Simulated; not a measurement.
# Ga4Li4SeS7, r2SCAN: a self-consistent calculation at fixed positions

Program: an electronic-structure code (development build), plane waves with its own PAW datasets. The cell is a crystal's, with a point defect. It was generated, and needn't be a real material.

## Input

Lengths are in Å, energies in eV and positions fractional. Keys for the starting density, mixing and convergence are left out.

```yaml
crystal:
  lattice:
    - [6.389917, -0.072819, 0.006467]
    - [-0.087908, 7.669183, 0.077321]
    - [0.006173, 0.06114, 6.16751]
  atoms:
    - { symbol: Ga, position: [0.071813, 0.871896, 0.624944] }
    - { symbol: Ga, position: [0.922761, 0.1216, 0.115748] }
    - { symbol: Ga, position: [0.423064, 0.374342, 0.123986] }
    - { symbol: Ga, position: [0.565002, 0.620703, 0.62208] }
    - { symbol: Li, position: [0.425273, 0.872315, 0.12809] }
    - { symbol: Li, position: [0.585983, 0.122726, 0.61282] }
    - { symbol: Li, position: [0.078746, 0.377132, 0.614197] }
    - { symbol: Li, position: [0.91345, 0.623885, 0.115048] }
    - { symbol: Se, position: [0.064951, 0.884854, 0.99424] }
    - { symbol: S, position: [0.937602, 0.114073, 0.490956] }
    - { symbol: S, position: [0.434644, 0.383762, 0.490354] }
    - { symbol: S, position: [0.560885, 0.616592, 0.987409] }
    - { symbol: S, position: [0.903502, 0.639268, 0.509153] }
    - { symbol: S, position: [0.101, 0.366504, 0.006444] }
    - { symbol: S, position: [0.598371, 0.137123, 0.008449] }
    - { symbol: S, position: [0.405505, 0.863691, 0.513578] }
kpoints:
  mp_grid: { grid: [3, 3, 3], shift: [0.0, 0.0, 0.5] }
magnetization:
  spin_polarized: false
scf:
  occupations: { method: fermi_dirac }
  lower_state_search: "off"
hamiltonian:
  pseudopotentials: { kind: paw }
  xc: r2scan
basis:
  ecutwfc: 500
```

## Result

- Free energy: -27818.3877 eV per cell, -1738.6492 eV per atom (its zero depends on the PAW datasets)
- Energy extrapolated to zero smearing: -27818.3877 eV per cell
- Valence electrons: 122
- k-points at the start of the run: 14
- Spin: not polarised

Electrons near each atom are the smooth valence density's integral over a sphere (radii in Å: Ga 1.40, Li 1.40, Se 1.40, S 1.32). The spheres may overlap, only waves up to 11 Å⁻¹ are summed, and the values aren't ionic charges.

| Atom | Electrons |
|---|---|
| Ga 1 | 12.59 |
| Ga 2 | 12.59 |
| Ga 3 | 12.55 |
| Ga 4 | 12.55 |
| Li 5 | 3.03 |
| Li 6 | 3.01 |
| Li 7 | 3.00 |
| Li 8 | 3.04 |
| Se 9 | 15.41 |
| S 10 | 5.51 |
| S 11 | 5.54 |
| S 12 | 5.54 |
| S 13 | 5.52 |
| S 14 | 5.52 |
| S 15 | 5.51 |
| S 16 | 5.51 |

Long-wave Fourier components of the smooth valence density, as its integral over the cell times exp(-iG·r), in electrons:

| h k l | d, Å | Re | Im |
|---|---|---|---|
| 0 1 0 | 7.667 | 7.09 | 6.68 |
| 1 0 0 | 6.389 | 8.40 | -4.16 |
| 0 0 1 | 6.167 | 9.66 | 0.78 |
| 1 -1 0 | 4.964 | 28.7 | -7.55 |
| 1 1 0 | 4.854 | 33.8 | 4.26 |
| 0 1 1 | 4.853 | -11.1 | -12.7 |
| 0 1 -1 | 4.759 | 25.7 | -12.8 |
| 1 0 1 | 4.442 | 9.14 | -2.56 |
| 1 0 -1 | 4.432 | 8.53 | -3.87 |
| 1 -1 -1 | 3.888 | -3.44 | 0.35 |
| 1 -1 1 | 3.846 | 11.5 | 0.30 |
| 1 1 1 | 3.841 | 15.9 | 12.0 |
| 0 2 0 | 3.833 | 1.29 | 8.82 |
| 1 1 -1 | 3.787 | 0.77 | 9.53 |

This state isn't known to be the ground state.
